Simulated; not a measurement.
# I2NC5H3B, LDA with spin-orbit coupling: a self-consistent calculation at fixed positions

Program: an electronic-structure code (development build), plane waves with its own PAW datasets. The cell is a crystal's, with a point defect. It was generated, and needn't be a real material.

## Input

Lengths are in Å, energies in eV and positions fractional. Keys for the starting density, mixing and convergence are left out.

```yaml
crystal:
  lattice:
    - [-3.49827, -0.051153, 3.124255]
    - [3.47909, 0.052961, 3.103192]
    - [0.120561, 8.718532, 3.116205]
  atoms:
    - { symbol: I, position: [0.022643, 0.022189, 0.654917] }
    - { symbol: I, position: [0.68959, 0.679349, 0.336677] }
    - { symbol: "N", position: [0.769747, 0.803575, 0.003198] }
    - { symbol: C, position: [0.772077, 0.743778, 0.858047] }
    - { symbol: C, position: [0.610971, 0.610903, 0.131656] }
    - { symbol: C, position: [0.506954, 0.524265, 0.858839] }
    - { symbol: C, position: [0.399022, 0.372654, 0.145988] }
    - { symbol: H, position: [0.512284, 0.490658, 0.745852] }
    - { symbol: H, position: [0.220489, 0.211848, 0.262073] }
    - { symbol: C, position: [0.332446, 0.336413, 0.014258] }
    - { symbol: H, position: [0.16764, 0.203019, 0.99132] }
    - { symbol: B, position: [0.980398, 0.414059, 0.128966] }
kpoints:
  mp_grid: { grid: [4, 4, 2], shift: [0.0, 0.0, 0.5] }
magnetization:
  noncollinear: true
  spin_orbit: true
scf:
  occupations: { method: fermi_dirac }
hamiltonian:
  pseudopotentials: { kind: paw_fr }
  xc: lda
total_charge: -1
basis:
  ecutwfc: 420
```

## Result

- Free energy: -16487.7394 eV per cell, -1373.9783 eV per atom (its zero depends on the PAW datasets)
- Energy extrapolated to zero smearing: -16487.6968 eV per cell
- Valence electrons: 66
- k-points at the start of the run: 16
- Spin: spinor wavefunctions, with every site's spin moment under 0.01 μB

Electrons near each atom are the smooth valence density's integral over a sphere (radii in Å: I 1.40, N 1.02, C 1.06, H 0.66, B 1.15). The spheres may overlap, only waves up to 11 Å⁻¹ are summed, and the values aren't ionic charges.

| Atom | Electrons |
|---|---|
| I 1 | 15.23 |
| I 2 | 15.21 |
| N 3 | 5.39 |
| C 4 | 4.30 |
| C 5 | 4.81 |
| C 6 | 4.34 |
| C 7 | 4.75 |
| H 8 | 0.85 |
| H 9 | 0.70 |
| C 10 | 4.75 |
| H 11 | 0.93 |
| B 12 | 2.44 |

Long-wave Fourier components of the smooth valence density, as its integral over the cell times exp(-iG·r), in electrons:

| h k l | d, Å | Re | Im |
|---|---|---|---|
| 0 0 1 | 8.715 | 3.71 | -2.71 |
| 1 0 0 | 4.523 | 1.32 | 14.0 |
| 0 1 1 | 4.499 | -3.54 | 13.8 |
| 1 0 1 | 4.480 | -0.01 | 12.2 |
| 0 1 0 | 4.454 | -2.62 | 11.8 |
| 0 0 2 | 4.357 | -6.80 | -3.05 |
| 1 0 -1 | 3.670 | -15.8 | -14.7 |
| 0 1 2 | 3.658 | -15.0 | -15.7 |
| 1 0 2 | 3.601 | -14.5 | -17.4 |
| 0 1 -1 | 3.586 | -15.1 | -17.5 |
| 1 -1 0 | 3.487 | 39.5 | 0.15 |
| 1 -1 -1 | 3.272 | 0.55 | 0.88 |
| 1 -1 1 | 3.205 | -0.02 | 1.84 |
| 1 1 1 | 3.114 | -11.1 | 23.8 |

This state isn't known to be the ground state.
